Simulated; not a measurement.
# Mn2F4, r2SCAN: a self-consistent calculation at fixed positions

Program: an electronic-structure code (development build), plane waves with its own PAW datasets. The cell is a known structure type with other elements put in, at an estimated volume. It was generated, and needn't be a real material.

## Input

Lengths are in Å, energies in eV and positions fractional. Keys for the starting density, mixing and convergence are left out.

```yaml
crystal:
  lattice:
    - [4.96905825, 0.0, 0.0]
    - [0.0, 4.96905825, 0.0]
    - [0.0, 0.0, 3.26641877]
  atoms:
    - { symbol: Mn, position: [0.0, 0.0, 0.0], spin: 5.0 }
    - { symbol: Mn, position: [0.5, 0.5, 0.5], spin: -5.0 }
    - { symbol: F, position: [0.304, 0.304, 0.0] }
    - { symbol: F, position: [0.696, 0.696, 0.0] }
    - { symbol: F, position: [0.804, 0.196, 0.5] }
    - { symbol: F, position: [0.196, 0.804, 0.5] }
kpoints:
  mp_grid: { grid: [4, 4, 6], shift: [0.0, 0.0, 0.5] }
magnetization:
  spin_polarized: true
scf:
  occupations: { method: fermi_dirac }
hamiltonian:
  pseudopotentials: { kind: paw }
  xc: r2scan
basis:
  ecutwfc: 500
```

## Result

- Free energy: -11052.7491 eV per cell, -1842.1249 eV per atom (its zero depends on the PAW datasets)
- Energy extrapolated to zero smearing: -11052.7491 eV per cell
- Valence electrons: 58
- k-points at the start of the run: 21
- Spin: collinear
- Total spin moment of the cell: about 0.0 μB

Electrons near each atom are the smooth valence density's integral over a sphere (radii in Å: Mn 1.40, F 0.96). The spheres may overlap, only waves up to 11 Å⁻¹ are summed, and the values aren't ionic charges. The spin moments are the program's own, from other spheres that don't overlap.

| Atom | Electrons | Spin moment, μB |
|---|---|---|
| Mn 1 | 14.01 | 4.26 |
| Mn 2 | 14.01 | -4.26 |
| F 3 | 6.76 | -0.03 |
| F 4 | 6.76 | -0.03 |
| F 5 | 6.76 | 0.03 |
| F 6 | 6.76 | 0.03 |

Long-wave Fourier components of the smooth valence density, as its integral over the cell times exp(-iG·r), in electrons:

| h k l | d, Å | Re | Im |
|---|---|---|---|
| 1 1 0 | 3.514 | 24.9 | 0.00 |
| 1 -1 0 | 3.514 | 24.9 | 0.00 |
| 0 1 1 | 2.729 | 12.6 | 0.00 |
| 0 1 -1 | 2.729 | 12.6 | 0.00 |
| 1 0 1 | 2.729 | 12.6 | 0.00 |
| 1 0 -1 | 2.729 | 12.6 | 0.00 |
| 0 2 0 | 2.485 | 3.19 | 0.00 |
| 2 0 0 | 2.485 | 3.19 | 0.00 |
| 1 1 1 | 2.392 | -16.9 | 0.00 |
| 1 1 -1 | 2.392 | -16.9 | 0.00 |
| 1 -1 1 | 2.392 | 16.9 | 0.00 |
| 1 -1 -1 | 2.392 | 16.9 | 0.00 |
| 1 2 0 | 2.222 | 10.6 | 0.00 |
| 1 -2 0 | 2.222 | -10.6 | 0.00 |

This state isn't known to be the ground state.
